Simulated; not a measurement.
# F6AuO2, r2SCAN: a self-consistent calculation at fixed positions

Program: an electronic-structure code (development build), plane waves with its own PAW datasets. The cell is strained, with displaced atoms. It was generated, and needn't be a real material.

## Input

Lengths are in Å, energies in eV and positions fractional. Keys for the starting density, mixing and convergence are left out.

```yaml
crystal:
  lattice:
    - [5.028432, -0.025329, -0.102798]
    - [-1.087114, 5.043769, 0.059852]
    - [-0.153296, -1.01493, 4.968067]
  atoms:
    - { symbol: F, position: [0.315642, 0.964434, 0.197663] }
    - { symbol: F, position: [0.683876, 0.044895, 0.8018] }
    - { symbol: Au, position: [0.997013, 0.993808, 0.993858] }
    - { symbol: F, position: [0.200962, 0.303287, 0.896262] }
    - { symbol: F, position: [0.772792, 0.684512, 0.087553] }
    - { symbol: O, position: [0.477686, 0.56401, 0.444893] }
    - { symbol: O, position: [0.52688, 0.433261, 0.554672] }
    - { symbol: F, position: [0.079505, 0.764147, 0.679033] }
    - { symbol: F, position: [0.906515, 0.239533, 0.323985] }
kpoints:
  mp_grid: { grid: [4, 4, 4], shift: [0.0, 0.5, 0.5] }
magnetization:
  spin_polarized: false
scf:
  occupations: { method: fermi_dirac, width: 0.1388 }
  lower_state_search: "off"
hamiltonian:
  pseudopotentials: { kind: paw }
  xc: r2scan
basis:
  ecutwfc: 500
```

## Result

- Free energy: -19141.5482 eV per cell, -2126.8387 eV per atom (its zero depends on the PAW datasets)
- Energy extrapolated to zero smearing: -19141.3928 eV per cell
- Valence electrons: 73
- k-points at the start of the run: 32
- Spin: not polarised

Electrons near each atom are the smooth valence density's integral over a sphere (radii in Å: F 0.96, Au 1.40, O 0.95). The spheres may overlap, only waves up to 11 Å⁻¹ are summed, and the values aren't ionic charges.

| Atom | Electrons |
|---|---|
| F 1 | 6.68 |
| F 2 | 6.69 |
| Au 3 | 18.62 |
| F 4 | 6.71 |
| F 5 | 6.69 |
| O 6 | 6.53 |
| O 7 | 6.53 |
| F 8 | 6.65 |
| F 9 | 6.61 |

Long-wave Fourier components of the smooth valence density, as the integral over the cell of the density times exp(-iG·r), in electrons:

| h k l | d, Å | Re | Im |
|---|---|---|---|
| 0 0 1 | 4.971 | 14.8 | 1.14 |
| 0 1 0 | 4.943 | 14.7 | -0.07 |
| 1 0 0 | 4.891 | 13.8 | 1.15 |
| 1 -1 0 | 3.958 | 18.5 | -0.53 |
| 0 1 -1 | 3.903 | 21.5 | 0.14 |
| 1 0 -1 | 3.657 | 16.3 | -1.06 |
| 1 0 1 | 3.338 | 17.7 | 1.72 |
| 1 -1 1 | 3.226 | 11.5 | 0.88 |
| 0 1 1 | 3.209 | 18.5 | 1.29 |
| 1 1 0 | 3.137 | 13.5 | -0.46 |
| 1 -1 -1 | 2.981 | 13.4 | -0.82 |
| 1 1 -1 | 2.901 | 11.1 | -0.35 |
| 0 0 2 | 2.486 | 4.76 | 1.18 |
| 0 2 0 | 2.472 | 5.92 | 0.01 |

This state isn't known to be the ground state.
